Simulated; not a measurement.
# TlNd, a composed functional: a self-consistent calculation at fixed positions

Program: an electronic-structure code (development build), plane waves with its own PAW datasets. The cell is a known structure type with other elements put in, then strained and with its atoms displaced. It was generated, and needn't be a real material.

## Input

Lengths are in Å, energies in eV and positions fractional. Keys for the starting density, mixing and convergence are left out.

```yaml
crystal:
  lattice:
    - [0.228912, 3.070417, 3.009155]
    - [3.351792, 0.082373, 3.155694]
    - [3.274368, 3.139531, 0.159798]
  atoms:
    - { symbol: Tl, position: [0.013795, 0.98306, 0.973872] }
    - { symbol: Nd, position: [0.485817, 0.483804, 0.515172] }
kpoints:
  mp_grid: { grid: [5, 5, 5], shift: [0.0, 0.5, 0.0] }
magnetization:
  spin_polarized: false
scf:
  occupations: { method: fermi_dirac }
  lower_state_search: standard
hamiltonian:
  pseudopotentials: { kind: paw }
  xc: { exchange: r2scan, correlation: pbe }
basis:
  ecutwfc: 500
```

## Result

- Free energy: -18798.1328 eV per cell, -9399.0664 eV per atom (its zero depends on the PAW datasets)
- Energy extrapolated to zero smearing: -18797.9461 eV per cell
- Valence electrons: 27
- k-points at the start of the run: 63
- Spin: not polarised

Electrons near each atom are the smooth valence density's integral over a sphere (radii in Å: Tl 1.40, Nd 1.40). The spheres may overlap, only waves up to 11 Å⁻¹ are summed, and the values aren't ionic charges.

| Atom | Electrons |
|---|---|
| Tl 1 | 11.53 |
| Nd 2 | 11.55 |

Long-wave Fourier components of the smooth valence density, as its integral over the cell times exp(-iG·r), in electrons:

| h k l | d, Å | Re | Im |
|---|---|---|---|
| 1 1 1 | 3.737 | 0.14 | 0.77 |
| 0 1 0 | 3.613 | 0.29 | 0.07 |
| 0 0 1 | 3.492 | 0.26 | 2.07 |
| 1 0 0 | 3.393 | 0.35 | -1.36 |
| 0 1 1 | 3.184 | 14.0 | 2.03 |
| 1 0 1 | 3.061 | 13.6 | 0.52 |
| 1 1 0 | 2.992 | 13.2 | 1.34 |
| 1 2 1 | 2.296 | 8.82 | 2.20 |
| 1 1 2 | 2.262 | 8.61 | 1.58 |
| 1 -1 0 | 2.155 | 8.09 | -0.87 |
| 2 1 1 | 2.140 | 7.93 | 1.10 |
| 0 1 -1 | 2.139 | 7.95 | 0.50 |
| 1 0 -1 | 2.080 | 7.47 | -0.35 |
| 1 2 2 | 1.986 | 0.14 | 1.28 |

This state isn't known to be the ground state.
